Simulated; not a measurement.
# ZrCuGa3, PBE +U: a self-consistent calculation at fixed positions

Program: an electronic-structure code (development build), plane waves with its own PAW datasets. The cell is a known structure type with other elements put in, then strained and with its atoms displaced. It was generated, and needn't be a real material.

## Input

Lengths are in Å, energies in eV and positions fractional. Keys for the starting density, mixing and convergence are left out.

```yaml
crystal:
  lattice:
    - [0.025063, 3.928077, -0.011127]
    - [4.173516, 0.025063, -0.099732]
    - [2.224453, 1.990535, -5.064199]
  atoms:
    - { symbol: Zr, position: [0.129451, 0.114554, 0.746935] }
    - { symbol: Cu, position: [0.522352, 0.519359, 0.960648] }
    - { symbol: Ga, position: [0.870004, 0.384075, 0.251079] }
    - { symbol: Ga, position: [0.375552, 0.851161, 0.261926] }
    - { symbol: Ga, position: [0.726737, 0.765401, 0.50356] }
kpoints:
  mp_grid: { grid: [5, 5, 4], shift: [0.0, 0.0, 0.0] }
magnetization:
  spin_polarized: false
scf:
  occupations: { method: fermi_dirac }
  lower_state_search: "off"
hamiltonian:
  pseudopotentials: { kind: paw }
  xc: pbe
  hubbard:
    projectors: all-electron-ortho-atomic
    sites: [{ species: Cu, l: d, u_eff: 2.22 }]
basis:
  ecutwfc: 420
```

## Result

- Free energy: -22158.2377 eV per cell, -4431.6475 eV per atom (its zero depends on the PAW datasets)
- Energy extrapolated to zero smearing: -22158.2069 eV per cell
- Valence electrons: 70
- k-points at the start of the run: 51
- Spin: not polarised

Electrons near each atom are the smooth valence density's integral over a sphere (radii in Å: Zr 1.40, Cu 1.40, Ga 1.40). The spheres may overlap, only waves up to 11 Å⁻¹ are summed, and the values aren't ionic charges.

| Atom | Electrons |
|---|---|
| Zr 1 | 9.86 |
| Cu 2 | 18.81 |
| Ga 3 | 12.28 |
| Ga 4 | 12.36 |
| Ga 5 | 12.60 |

Eigenvalues of the Hubbard occupation matrices (for one spin):

- Cu 2 3d: 0.97 0.97 0.97 0.98 0.98

Long-wave Fourier components of the smooth valence density, as its integral over the cell times exp(-iG·r), in electrons:

| h k l | d, Å | Re | Im |
|---|---|---|---|
| 0 0 1 | 5.004 | 4.35 | -8.88 |
| 0 1 1 | 3.917 | -11.3 | -5.43 |
| 0 1 0 | 3.784 | -10.9 | 8.63 |
| 1 0 1 | 3.663 | -8.59 | -5.91 |
| 1 0 0 | 3.650 | -12.4 | 7.18 |
| 1 1 1 | 2.877 | 11.0 | 0.00 |
| 1 -1 0 | 2.842 | 10.7 | 1.92 |
| 0 1 2 | 2.669 | -15.2 | 6.14 |
| 1 0 2 | 2.549 | -15.9 | 5.78 |
| 0 1 -1 | 2.545 | -17.7 | -8.55 |
| 1 0 -1 | 2.536 | -14.3 | -5.98 |
| 1 1 2 | 2.535 | 4.76 | 24.1 |
| 1 -1 -1 | 2.503 | 4.52 | -26.4 |
| 0 0 2 | 2.502 | -0.95 | 7.14 |

This state isn't known to be the ground state.
